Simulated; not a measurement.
# LuRh, r2SCAN: a self-consistent calculation at fixed positions

Program: an electronic-structure code (development build), plane waves with its own PAW datasets. The cell is a known structure type with other elements put in, at an estimated volume. It was generated, and needn't be a real material.

## Input

Lengths are in Å, energies in eV and positions fractional. Keys for the starting density, mixing and convergence are left out.

```yaml
crystal:
  lattice:
    - [3.340521, 0.0, 0.0]
    - [0.0, 3.340521, 0.0]
    - [0.0, 0.0, 3.340521]
  atoms:
    - { symbol: Lu, position: [0.5, 0.5, 0.5] }
    - { symbol: Rh, position: [0.0, 0.0, 0.0] }
kpoints:
  mp_grid: { grid: [5, 5, 5], shift: [0.0, 0.0, 0.0] }
magnetization:
  spin_polarized: false
scf:
  occupations: { method: fermi_dirac }
  lower_state_search: "off"
hamiltonian:
  pseudopotentials: { kind: paw }
  xc: r2scan
basis:
  ecutwfc: 500
```

## Result

- Free energy: -21161.1666 eV per cell, -10580.5833 eV per atom (its zero depends on the PAW datasets)
- Energy extrapolated to zero smearing: -21161.1655 eV per cell
- Valence electrons: 42
- k-points at the start of the run: 10
- Spin: not polarised

Electrons near each atom are the smooth valence density's integral over a sphere (radii in Å: Lu 1.40, Rh 1.40). The spheres may overlap, only waves up to 11 Å⁻¹ are summed, and the values aren't ionic charges.

| Atom | Electrons |
|---|---|
| Lu 1 | 23.02 |
| Rh 2 | 16.34 |

Long-wave Fourier components of the smooth valence density, as its integral over the cell times exp(-iG·r), in electrons:

| h k l | d, Å | Re | Im |
|---|---|---|---|
| 0 0 1 | 3.341 | -6.53 | 0.00 |
| 0 1 0 | 3.341 | -6.53 | 0.00 |
| 1 0 0 | 3.341 | -6.53 | 0.00 |
| 0 1 1 | 2.362 | 23.0 | 0.00 |
| 0 1 -1 | 2.362 | 23.0 | 0.00 |
| 1 0 1 | 2.362 | 23.0 | 0.00 |
| 1 0 -1 | 2.362 | 23.0 | 0.00 |
| 1 1 0 | 2.362 | 23.0 | 0.00 |
| 1 -1 0 | 2.362 | 23.0 | 0.00 |
| 1 1 1 | 1.929 | -5.91 | 0.00 |
| 1 1 -1 | 1.929 | -5.91 | 0.00 |
| 1 -1 1 | 1.929 | -5.91 | 0.00 |
| 1 -1 -1 | 1.929 | -5.91 | 0.00 |
| 0 0 2 | 1.670 | 14.9 | 0.00 |

This state isn't known to be the ground state.
